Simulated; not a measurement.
# Ca4Au4Bi2, PBE0: a self-consistent calculation at fixed positions

Program: an electronic-structure code (development build), plane waves with its own PAW datasets. The cell is a known structure type with other elements put in, at an estimated volume. It was generated, and needn't be a real material.

## Input

Lengths are in Å, energies in eV and positions fractional. Keys for the starting density, mixing and convergence are left out.

```yaml
crystal:
  lattice:
    - [8.053039, 0.0, 0.0]
    - [0.0, 8.053039, 0.0]
    - [0.0, 0.0, 3.832557]
  atoms:
    - { symbol: Ca, position: [0.1733, 0.6733, 0.5] }
    - { symbol: Ca, position: [0.3267, 0.1733, 0.5] }
    - { symbol: Ca, position: [0.8267, 0.3267, 0.5] }
    - { symbol: Ca, position: [0.6733, 0.8267, 0.5] }
    - { symbol: Au, position: [0.62284, 0.12284, 0.0] }
    - { symbol: Au, position: [0.87716, 0.62284, 0.0] }
    - { symbol: Au, position: [0.37716, 0.87716, 0.0] }
    - { symbol: Au, position: [0.12284, 0.37716, 0.0] }
    - { symbol: Bi, position: [0.0, 0.0, 0.0] }
    - { symbol: Bi, position: [0.5, 0.5, 0.0] }
kpoints:
  mp_grid: { grid: [1, 1, 3], shift: [0, 0, 0] }
magnetization:
  spin_polarized: false
scf:
  occupations: { method: fermi_dirac }
hamiltonian:
  pseudopotentials: { kind: paw }
  xc: pbe0
basis:
  ecutwfc: 420
```

## Result

The hybrid ran on the mesh above. Its free energy and density were then corrected to a 3×3×5 mesh, by adding the change that a PBE run showed between the two meshes.

- Free energy: -84671.2593 eV per cell, -8467.1259 eV per atom (its zero depends on the PAW datasets)
- Valence electrons: 146
- k-points at the start of the run: 2
- Spin: not polarised

Electrons near each atom are the smooth valence density's integral over a sphere (radii in Å: Ca 1.40, Au 1.40, Bi 1.40). The spheres may overlap, only waves up to 11 Å⁻¹ are summed, and the values aren't ionic charges.

| Atom | Electrons |
|---|---|
| Ca 1 | 8.43 |
| Ca 2 | 8.43 |
| Ca 3 | 8.43 |
| Ca 4 | 8.43 |
| Au 5 | 17.91 |
| Au 6 | 17.91 |
| Au 7 | 17.91 |
| Au 8 | 17.91 |
| Bi 9 | 12.78 |
| Bi 10 | 12.78 |

Long-wave Fourier components of the smooth valence density, as its integral over the cell times exp(-iG·r), in electrons:

| h k l | d, Å | Re | Im |
|---|---|---|---|
| 1 1 0 | 5.694 | -16.4 | 0.00 |
| 1 -1 0 | 5.694 | -16.4 | 0.00 |
| 0 2 0 | 4.027 | 6.25 | 0.00 |
| 2 0 0 | 4.027 | 6.25 | 0.00 |
| 0 0 1 | 3.833 | 49.6 | 0.00 |
| 1 2 0 | 3.601 | 19.0 | 0.00 |
| 1 -2 0 | 3.601 | -19.0 | 0.00 |
| 2 1 0 | 3.601 | -19.0 | 0.00 |
| 2 -1 0 | 3.601 | 19.0 | 0.00 |
| 1 1 1 | 3.179 | -3.55 | 0.00 |
| 1 1 -1 | 3.179 | -3.55 | 0.00 |
| 1 -1 1 | 3.179 | -3.55 | 0.00 |
| 1 -1 -1 | 3.179 | -3.55 | 0.00 |
| 2 2 0 | 2.847 | 21.9 | 0.00 |

This state isn't known to be the ground state.
